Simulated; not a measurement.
# O3Sm2, r2SCAN: a self-consistent calculation at fixed positions

Program: an electronic-structure code (development build), plane waves with its own PAW datasets. The system is an isolated atom, molecule or cluster in a periodic box.

## Input

Lengths are in Å, energies in eV and positions fractional. Keys for the starting density, mixing and convergence are left out.

```yaml
crystal:
  lattice:
    - [11.350241, 0.0, 0.0]
    - [0.0, 11.770434, 0.0]
    - [0.0, 0.0, 14.223582]
  atoms:
    - { symbol: O, position: [0.416395522, 0.53979537, 0.476898089] }
    - { symbol: Sm, position: [0.586508124, 0.608603971, 0.51623092], spin: 5 }
    - { symbol: Sm, position: [0.405885744, 0.579099355, 0.323891758], spin: 5 }
    - { symbol: O, position: [0.594114256, 0.566034617, 0.676108242] }
    - { symbol: O, position: [0.435301958, 0.391396029, 0.326099871] }
kpoints:
  mp_grid: { grid: [1, 1, 1], shift: [0.0, 0.0, 0.0] }
magnetization:
  spin_polarized: true
scf:
  occupations: { method: fermi_dirac, width: 0.068 }
hamiltonian:
  pseudopotentials: { kind: paw }
  xc: r2scan
basis:
  ecutwfc: 500
```

## Result

- Free energy: -18217.6900 eV per cell, -3643.5380 eV per atom (its zero depends on the PAW datasets)
- Energy extrapolated to zero smearing: -18217.6683 eV per cell
- Valence electrons: 50
- k-points at the start of the run: 1
- Spin: collinear
- Total spin moment of the cell: about 10.0 μB

Electrons near each atom are the smooth valence density's integral over a sphere (radii in Å: O 0.95, Sm 1.40). The spheres may overlap, only waves up to 11 Å⁻¹ are summed, and the values aren't ionic charges. The spin moments are the program's own, from other spheres that don't overlap.

| Atom | Electrons | Spin moment, μB |
|---|---|---|
| O 1 | 5.60 | -0.25 |
| Sm 2 | 13.83 | 5.34 |
| Sm 3 | 13.87 | 5.40 |
| O 4 | 5.35 | -0.90 |
| O 5 | 5.39 | -0.76 |

Long-wave Fourier components of the smooth valence density, as its integral over the cell times exp(-iG·r), in electrons:

| h k l | d, Å | Re | Im |
|---|---|---|---|
| 0 0 1 | 14.224 | -33.5 | -12.7 |
| 0 1 0 | 11.770 | -41.0 | 16.2 |
| 1 0 0 | 11.350 | -41.2 | -2.80 |
| 0 1 1 | 9.068 | 26.9 | -2.68 |
| 0 1 -1 | 9.068 | 27.7 | -22.8 |
| 1 0 1 | 8.872 | 14.3 | 9.72 |
| 1 0 -1 | 8.872 | 41.1 | -11.5 |
| 1 1 0 | 8.170 | 30.8 | -9.86 |
| 1 -1 0 | 8.170 | 36.9 | 15.9 |
| 0 0 2 | 7.112 | 3.79 | 10.3 |
| 1 1 1 | 7.085 | -7.34 | -1.76 |
| 1 1 -1 | 7.085 | -31.2 | 22.3 |
| 1 -1 1 | 7.085 | -15.3 | -15.3 |
| 1 -1 -1 | 7.085 | -36.5 | -5.47 |

This state isn't known to be the ground state.
